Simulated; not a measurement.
# Li3F3, HSE06: a self-consistent calculation at fixed positions

Program: an electronic-structure code (development build), plane waves with its own PAW datasets. The cell is a known structure type with other elements put in, then strained and with its atoms displaced. It was generated, and needn't be a real material.

## Input

Lengths are in Å, energies in eV and positions fractional. Keys for the starting density, mixing and convergence are left out.

```yaml
crystal:
  lattice:
    - [4.433684, 0.002058, -0.000645]
    - [0.001266, 2.698379, -0.013737]
    - [-1.662871, -0.033143, 6.430235]
  atoms:
    - { symbol: Li, position: [0.241944, 0.44572, 0.317003] }
    - { symbol: Li, position: [0.723264, 0.39736, 0.655241] }
    - { symbol: F, position: [0.198941, 0.066647, 0.664907] }
    - { symbol: F, position: [0.766369, 0.904218, 0.361557] }
    - { symbol: Li, position: [0.490324, 0.572658, 0.00265] }
    - { symbol: F, position: [0.024748, 0.009371, 0.975223] }
kpoints:
  mp_grid: { grid: [3, 5, 2], shift: [0, 0, 0] }
magnetization:
  spin_polarized: false
scf:
  occupations: { method: fermi_dirac }
hamiltonian:
  pseudopotentials: { kind: paw }
  xc: hse06
basis:
  ecutwfc: 420
```

## Result

The hybrid ran on the mesh above. Its free energy and density were then corrected to a 4×7×3 mesh, by adding the change that a PBE run showed between the two meshes.

- Free energy: -3042.4648 eV per cell, -507.0775 eV per atom (its zero depends on the PAW datasets)
- Valence electrons: 30
- k-points at the start of the run: 16
- Spin: not polarised

Electrons near each atom are the smooth valence density's integral over a sphere (radii in Å: Li 1.40, F 0.96). The spheres may overlap, only waves up to 11 Å⁻¹ are summed, and the values aren't ionic charges.

| Atom | Electrons |
|---|---|
| Li 1 | 2.25 |
| Li 2 | 2.35 |
| F 3 | 6.68 |
| F 4 | 6.67 |
| Li 5 | 2.27 |
| F 6 | 6.68 |

Long-wave Fourier components of the smooth valence density, as its integral over the cell times exp(-iG·r), in electrons:

| h k l | d, Å | Re | Im |
|---|---|---|---|
| 0 0 1 | 6.430 | -1.10 | 1.51 |
| 1 0 0 | 4.292 | 6.80 | -0.89 |
| 1 0 -1 | 4.072 | -3.82 | -4.25 |
| 1 0 1 | 3.217 | 8.88 | -0.51 |
| 0 0 2 | 3.215 | 1.68 | 1.94 |
| 1 0 -2 | 2.952 | 9.42 | 0.12 |
| 0 1 0 | 2.698 | 9.74 | -0.34 |
| 0 1 -1 | 2.497 | -4.41 | -1.37 |
| 0 1 1 | 2.479 | 4.10 | 2.35 |
| 1 0 2 | 2.310 | -3.45 | 1.92 |
| 1 -1 0 | 2.286 | 11.6 | 0.59 |
| 1 1 0 | 2.283 | 3.80 | -1.76 |
| 1 1 -1 | 2.254 | -2.18 | -5.24 |
| 1 -1 -1 | 2.244 | -5.49 | 0.04 |

This state isn't known to be the ground state.
